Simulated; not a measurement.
# Ti4As4, PBEsol: a self-consistent calculation at fixed positions

Program: an electronic-structure code (development build), plane waves with its own PAW datasets. The cell is a known structure type with other elements put in, then strained and with its atoms displaced. It was generated, and needn't be a real material.

## Input

Lengths are in Å, energies in eV and positions fractional. Keys for the starting density, mixing and convergence are left out.

```yaml
crystal:
  lattice:
    - [3.520472, -0.008523, -0.004729]
    - [-1.767617, 3.011052, -0.014839]
    - [-0.015817, -0.066441, 12.13207]
  atoms:
    - { symbol: Ti, position: [0.29089, 0.631327, 0.131198], spin: 1, spin_axis: [-0.11047, -0.98789, 0.10897] }
    - { symbol: Ti, position: [0.661767, 0.372338, 0.608308], spin: 1, spin_axis: [-0.10746, -0.63219, 0.76733] }
    - { symbol: Ti, position: [0.254719, 0.581479, 0.381461], spin: 1, spin_axis: [-0.7794, -0.49153, 0.38851] }
    - { symbol: Ti, position: [0.594238, 0.179488, 0.888876], spin: 1, spin_axis: [-0.03064, -0.27115, 0.96205] }
    - { symbol: As, position: [0.966517, 0.9705, 0.000739] }
    - { symbol: As, position: [0.057143, 0.017249, 0.491488] }
    - { symbol: As, position: [0.643379, 0.303891, 0.24268] }
    - { symbol: As, position: [0.382823, 0.655541, 0.72186] }
kpoints:
  mp_grid: { grid: [6, 6, 2], shift: [0.5, 0.0, 0.0] }
magnetization:
  noncollinear: true
  spin_orbit: false
scf:
  occupations: { method: fermi_dirac }
hamiltonian:
  pseudopotentials: { kind: paw }
  xc: pbesol
basis:
  ecutwfc: 420
```

## Result

- Free energy: -29152.6635 eV per cell, -3644.0829 eV per atom (its zero depends on the PAW datasets)
- Energy extrapolated to zero smearing: -29152.5930 eV per cell
- Valence electrons: 108
- k-points at the start of the run: 72
- Spin: spinor wavefunctions, with every site's spin moment under 0.01 μB

Electrons near each atom are the smooth valence density's integral over a sphere (radii in Å: Ti 1.40, As 1.40). The spheres may overlap, only waves up to 11 Å⁻¹ are summed, and the values aren't ionic charges.

| Atom | Electrons |
|---|---|
| Ti 1 | 11.30 |
| Ti 2 | 11.52 |
| Ti 3 | 11.36 |
| Ti 4 | 11.13 |
| As 5 | 14.64 |
| As 6 | 14.82 |
| As 7 | 14.55 |
| As 8 | 14.44 |

Long-wave Fourier components of the smooth valence density, as its integral over the cell times exp(-iG·r), in electrons:

| h k l | d, Å | Re | Im |
|---|---|---|---|
| 0 0 1 | 12.132 | -2.66 | -2.68 |
| 0 0 2 | 6.066 | 4.78 | -4.53 |
| 0 0 3 | 4.044 | 2.63 | 2.60 |
| 1 -1 0 | 3.045 | -2.34 | 1.04 |
| 0 0 4 | 3.033 | 9.73 | 12.4 |
| 1 0 0 | 3.032 | -6.45 | -4.45 |
| 0 1 0 | 3.007 | -2.31 | -3.29 |
| 1 -1 1 | 2.955 | -5.99 | 6.14 |
| 1 -1 -1 | 2.951 | -0.56 | -0.76 |
| 1 0 -1 | 2.947 | 0.96 | 12.4 |
| 1 0 1 | 2.936 | -3.50 | -0.39 |
| 0 1 -1 | 2.926 | 12.2 | -2.84 |
| 0 1 1 | 2.911 | 4.42 | 5.02 |
| 1 -1 2 | 2.725 | 22.8 | -6.61 |

This state isn't known to be the ground state.
